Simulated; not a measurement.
# PtRb2Cl6, r2SCAN: a self-consistent calculation at fixed positions

Program: an electronic-structure code (development build), plane waves with its own PAW datasets. The cell is a slab in vacuum. It was generated, and needn't be a real material.

## Input

Lengths are in Å, energies in eV and positions fractional. Keys for the starting density, mixing and convergence are left out.

```yaml
crystal:
  lattice:
    - [7.136914, 0.0, 0.0]
    - [3.786404, -6.237959, 0.0]
    - [0.0, 0.0, 19.92792271]
  atoms:
    - { symbol: Pt, position: [0.179393, 0.150131, 0.5033105] }
    - { symbol: Rb, position: [0.531347, 0.474154, 0.57346282] }
    - { symbol: Rb, position: [0.84891, 0.816444, 0.42653718] }
    - { symbol: Cl, position: [0.342762, 0.302966, 0.43398991] }
    - { symbol: Cl, position: [0.506119, 0.986442, 0.56837226] }
    - { symbol: Cl, position: [0.036891, 0.985516, 0.5713142] }
    - { symbol: Cl, position: [0.883981, 0.307123, 0.43401333] }
    - { symbol: Cl, position: [0.040687, 0.452587, 0.56989334] }
    - { symbol: Cl, position: [0.334501, 0.858724, 0.43081475] }
kpoints:
  mp_grid: { grid: [3, 3, 1], shift: [0.0, 0.5, 0.0] }
magnetization:
  spin_polarized: false
scf:
  occupations: { method: cold, width: 0.024 }
  lower_state_search: "off"
hamiltonian:
  pseudopotentials: { kind: paw }
  xc: r2scan
efield:
  axis: 3
  dipole_correction: true
  amplitude: -0.148
basis:
  ecutwfc: 500
```

## Result

- Free energy: -25606.5284 eV per cell, -2845.1698 eV per atom (its zero depends on the PAW datasets)
- Energy extrapolated to zero smearing: -25606.5284 eV per cell
- Valence electrons: 78
- k-points at the start of the run: 5
- Spin: not polarised

Electrons near each atom are the smooth valence density's integral over a sphere (radii in Å: Pt 1.40, Rb 1.40, Cl 1.28). The spheres may overlap, only waves up to 11 Å⁻¹ are summed, and the values aren't ionic charges.

| Atom | Electrons |
|---|---|
| Pt 1 | 17.10 |
| Rb 2 | 7.43 |
| Rb 3 | 7.43 |
| Cl 4 | 6.19 |
| Cl 5 | 6.22 |
| Cl 6 | 6.21 |
| Cl 7 | 6.27 |
| Cl 8 | 6.25 |
| Cl 9 | 6.24 |

Long-wave Fourier components of the smooth valence density, as its integral over the cell times exp(-iG·r), in electrons:

| h k l | d, Å | Re | Im |
|---|---|---|---|
| 0 0 1 | 19.928 | -71.1 | 0.75 |
| 0 0 2 | 9.964 | 52.8 | -1.22 |
| 0 0 3 | 6.643 | -28.8 | 1.29 |
| 1 1 0 | 6.287 | -9.56 | -15.8 |
| 0 1 0 | 6.238 | 11.1 | -14.7 |
| 1 0 0 | 6.101 | 7.64 | -15.8 |
| 1 1 1 | 5.996 | 10.3 | 17.2 |
| 1 1 -1 | 5.996 | 8.33 | 13.7 |
| 0 1 1 | 5.953 | -9.42 | 13.0 |
| 0 1 -1 | 5.953 | -12.0 | 15.9 |
| 1 0 1 | 5.834 | -6.67 | 14.1 |
| 1 0 -1 | 5.834 | -8.16 | 16.9 |
| 1 1 2 | 5.317 | -10.2 | -17.3 |
| 1 1 -2 | 5.317 | -6.93 | -11.5 |

This state isn't known to be the ground state.
